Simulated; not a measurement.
# Cs2Ho2Mn2Se6, PBE: a self-consistent calculation at fixed positions

Program: an electronic-structure code (development build), plane waves with its own PAW datasets. The cell is a known structure type with other elements put in, then strained and with its atoms displaced. It was generated, and needn't be a real material.

## Input

Lengths are in Å, energies in eV and positions fractional. Keys for the starting density, mixing and convergence are left out.

```yaml
crystal:
  lattice:
    - [4.27459, 0.00744, 0.005311]
    - [2.123452, -7.994874, -0.009179]
    - [-0.013966, -0.016726, -11.311731]
  atoms:
    - { symbol: Cs, position: [0.746293, 0.509481, 0.747337] }
    - { symbol: Cs, position: [0.255157, 0.47726, 0.252563] }
    - { symbol: Ho, position: [0.954289, 0.002207, 0.005737] }
    - { symbol: Ho, position: [0.006654, 0.990351, 0.490811] }
    - { symbol: Mn, position: [0.427463, 0.052864, 0.746319] }
    - { symbol: Mn, position: [0.589339, 0.917435, 0.241615] }
    - { symbol: Se, position: [0.41227, 0.246986, 0.937835] }
    - { symbol: Se, position: [0.652018, 0.763912, 0.435872] }
    - { symbol: Se, position: [0.634317, 0.763095, 0.056075] }
    - { symbol: Se, position: [0.387069, 0.239171, 0.541056] }
    - { symbol: Se, position: [0.039797, 0.911607, 0.73792] }
    - { symbol: Se, position: [0.985842, 0.106032, 0.247167] }
kpoints:
  mp_grid: { grid: [4, 3, 2], shift: [0.0, 0.5, 0.5] }
magnetization:
  spin_polarized: false
scf:
  occupations: { method: fermi_dirac }
  lower_state_search: "off"
hamiltonian:
  pseudopotentials: { kind: paw }
  xc: pbe
basis:
  ecutwfc: 420
```

## Result

- Free energy: -74598.4738 eV per cell, -6216.5395 eV per atom (its zero depends on the PAW datasets)
- Energy extrapolated to zero smearing: -74597.6315 eV per cell
- Valence electrons: 186
- k-points at the start of the run: 12
- Spin: not polarised

Electrons near each atom are the smooth valence density's integral over a sphere (radii in Å: Cs 1.40, Ho 1.40, Mn 1.40, Se 1.40). The spheres may overlap, only waves up to 11 Å⁻¹ are summed, and the values aren't ionic charges.

| Atom | Electrons |
|---|---|
| Cs 1 | 6.69 |
| Cs 2 | 6.69 |
| Ho 3 | 18.93 |
| Ho 4 | 18.89 |
| Mn 5 | 14.26 |
| Mn 6 | 14.24 |
| Se 7 | 14.97 |
| Se 8 | 15.04 |
| Se 9 | 15.05 |
| Se 10 | 14.92 |
| Se 11 | 15.15 |
| Se 12 | 15.02 |

Long-wave Fourier components of the smooth valence density, as its integral over the cell times exp(-iG·r), in electrons:

| h k l | d, Å | Re | Im |
|---|---|---|---|
| 0 0 1 | 11.312 | -1.10 | -3.49 |
| 0 1 0 | 7.998 | 78.0 | 1.16 |
| 0 1 1 | 6.540 | 12.5 | -1.22 |
| 0 1 -1 | 6.522 | -14.2 | -0.36 |
| 0 0 2 | 5.656 | 11.9 | 0.16 |
| 0 1 2 | 4.624 | 5.42 | -4.58 |
| 0 1 -2 | 4.612 | -0.63 | 1.88 |
| 1 0 0 | 4.133 | -1.34 | 8.04 |
| 1 1 0 | 4.126 | -7.66 | 6.36 |
| 0 2 0 | 3.999 | 14.4 | 6.30 |
| 1 0 -1 | 3.886 | -22.1 | 10.2 |
| 1 1 -1 | 3.878 | 12.0 | 0.24 |
| 1 0 1 | 3.878 | 15.2 | 3.81 |
| 1 1 1 | 3.874 | -9.67 | 6.75 |

This state isn't known to be the ground state.
